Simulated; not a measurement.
# Y2Os4, a composed functional: a self-consistent calculation at fixed positions

Program: an electronic-structure code (development build), plane waves with its own PAW datasets. The cell is a known structure type with other elements put in, at an estimated volume. It was generated, and needn't be a real material.

## Input

Lengths are in Å, energies in eV and positions fractional. Keys for the starting density, mixing and convergence are left out.

```yaml
crystal:
  lattice:
    - [0.0, 3.82587, 3.82587]
    - [3.82587, 0.0, 3.82587]
    - [3.82587, 3.82587, 0.0]
  atoms:
    - { symbol: "Y", position: [0.0, 0.0, 0.0] }
    - { symbol: "Y", position: [0.25, 0.25, 0.25] }
    - { symbol: Os, position: [0.625, 0.625, 0.625] }
    - { symbol: Os, position: [0.125, 0.625, 0.625] }
    - { symbol: Os, position: [0.625, 0.625, 0.125] }
    - { symbol: Os, position: [0.625, 0.125, 0.625] }
kpoints:
  mp_grid: { grid: [2, 2, 2], shift: [0, 0, 0] }
magnetization:
  spin_polarized: false
scf:
  occupations: { method: fermi_dirac }
hamiltonian:
  pseudopotentials: { kind: paw }
  xc: { preset: r2scan0, exx: 0.217 }
basis:
  ecutwfc: 500
```

## Result

The hybrid ran on the mesh above. Its free energy and density were then corrected to a 4×4×4 mesh, by adding the change that an r2SCAN run showed between the two meshes.

- Free energy: -53296.5203 eV per cell, -8882.7534 eV per atom (its zero depends on the PAW datasets)
- Valence electrons: 86
- k-points at the start of the run: 3
- Spin: not polarised

Electrons near each atom are the smooth valence density's integral over a sphere (radii in Å: Y 1.40, Os 1.40). The spheres may overlap, only waves up to 11 Å⁻¹ are summed, and the values aren't ionic charges.

| Atom | Electrons |
|---|---|
| Y 1 | 8.91 |
| Y 2 | 8.91 |
| Os 3 | 14.90 |
| Os 4 | 14.90 |
| Os 5 | 14.90 |
| Os 6 | 14.90 |

Long-wave Fourier components of the smooth valence density, as the integral over the cell of the density times exp(-iG·r), in electrons:

| h k l | d, Å | Re | Im |
|---|---|---|---|
| 0 1 0 | 4.418 | -9.77 | 9.77 |
| 1 0 0 | 4.418 | -9.77 | 9.77 |
| 0 0 1 | 4.418 | -9.77 | 9.77 |
| 1 1 1 | 4.418 | -9.77 | -9.77 |
| 0 1 -1 | 2.705 | 9.11 | 0.00 |
| 1 0 -1 | 2.705 | 9.11 | 0.00 |
| 1 -1 0 | 2.705 | 9.11 | 0.00 |
| 1 2 1 | 2.705 | 9.11 | 0.00 |
| 2 1 1 | 2.705 | 9.11 | 0.00 |
| 1 1 2 | 2.705 | 9.11 | 0.00 |
| 1 -1 1 | 2.307 | 12.8 | -12.8 |
| 1 -1 -1 | 2.307 | 12.8 | 12.8 |
| 0 2 1 | 2.307 | 12.8 | 12.8 |
| 1 1 -1 | 2.307 | 12.8 | -12.8 |

This state isn't known to be the ground state.
